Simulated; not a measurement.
# Na2O8V2Ca2, PBE: a self-consistent calculation at fixed positions

Program: an electronic-structure code (development build), plane waves with its own PAW datasets. The cell is strained, with displaced atoms. It was generated, and needn't be a real material.

## Input

Lengths are in Å, energies in eV and positions fractional. Keys for the starting density, mixing and convergence are left out.

```yaml
crystal:
  lattice:
    - [2.88072272, 4.53262801, -0.00754719]
    - [2.86899678, -4.52520349, -0.01766122]
    - [0.03064585, -0.00778523, -7.04422469]
  atoms:
    - { symbol: Na, position: [0.49694954, 0.49184389, 0.99908259] }
    - { symbol: Na, position: [0.49581778, 0.50308466, 0.50048155] }
    - { symbol: O, position: [0.24404829, 0.75033484, 0.44360411] }
    - { symbol: O, position: [0.74356359, 0.24927754, 0.94387136] }
    - { symbol: O, position: [0.75137668, 0.25156004, 0.55951585] }
    - { symbol: O, position: [0.2538967, 0.74419139, 0.06179679] }
    - { symbol: O, position: [0.71803073, 0.82870679, 0.74934859] }
    - { symbol: O, position: [0.28064872, 0.18151128, 0.24379107] }
    - { symbol: O, position: [0.82260946, 0.70526971, 0.24715833] }
    - { symbol: O, position: [0.18317732, 0.28985182, 0.75022215] }
    - { symbol: V, position: [0.85060018, 0.14202357, 0.74322214] }
    - { symbol: V, position: [0.1581105, 0.84457892, 0.25093454] }
    - { symbol: Ca, position: [0.17119879, 0.83526168, 0.7490456] }
    - { symbol: Ca, position: [0.82798059, 0.16574351, 0.25355297] }
kpoints:
  mp_grid: { grid: [4, 4, 3], shift: [0.0, 0.0, 0.5] }
magnetization:
  spin_polarized: false
scf:
  occupations: { method: fermi_dirac }
  lower_state_search: "off"
hamiltonian:
  pseudopotentials: { kind: paw }
  xc: pbe
total_charge: 1
basis:
  ecutwfc: 420
```

## Result

- Free energy: -16989.1706 eV per cell, -1213.5122 eV per atom (its zero depends on the PAW datasets)
- Energy extrapolated to zero smearing: -16989.0570 eV per cell
- Valence electrons: 111
- k-points at the start of the run: 26
- Spin: not polarised

Electrons near each atom are the smooth valence density's integral over a sphere (radii in Å: Na 1.40, O 0.95, V 1.40, Ca 1.40). The spheres may overlap, only waves up to 11 Å⁻¹ are summed, and the values aren't ionic charges.

| Atom | Electrons |
|---|---|
| Na 1 | 8.46 |
| Na 2 | 8.41 |
| O 3 | 5.84 |
| O 4 | 5.66 |
| O 5 | 5.80 |
| O 6 | 5.78 |
| O 7 | 5.94 |
| O 8 | 5.76 |
| O 9 | 5.76 |
| O 10 | 5.79 |
| V 11 | 16.61 |
| V 12 | 16.51 |
| Ca 13 | 8.46 |
| Ca 14 | 8.46 |

Long-wave Fourier components of the smooth valence density, as its integral over the cell times exp(-iG·r), in electrons:

| h k l | d, Å | Re | Im |
|---|---|---|---|
| 0 0 1 | 7.044 | -0.50 | -0.05 |
| 1 0 0 | 4.860 | 5.89 | -0.77 |
| 0 1 0 | 4.848 | 6.30 | -0.02 |
| 1 -1 0 | 4.529 | -3.67 | 0.45 |
| 1 0 1 | 4.012 | -13.0 | -0.26 |
| 0 1 1 | 4.010 | 11.5 | 0.74 |
| 1 0 -1 | 3.989 | 11.2 | -0.48 |
| 0 1 -1 | 3.978 | -12.4 | -1.51 |
| 1 -1 -1 | 3.813 | 19.7 | -2.29 |
| 1 -1 1 | 3.806 | -18.7 | 0.55 |
| 0 0 2 | 3.522 | -21.6 | -1.43 |
| 1 1 0 | 2.875 | 40.5 | 1.32 |
| 0 1 2 | 2.861 | -30.2 | -0.80 |
| 1 0 2 | 2.860 | -29.2 | -0.14 |

This state isn't known to be the ground state.
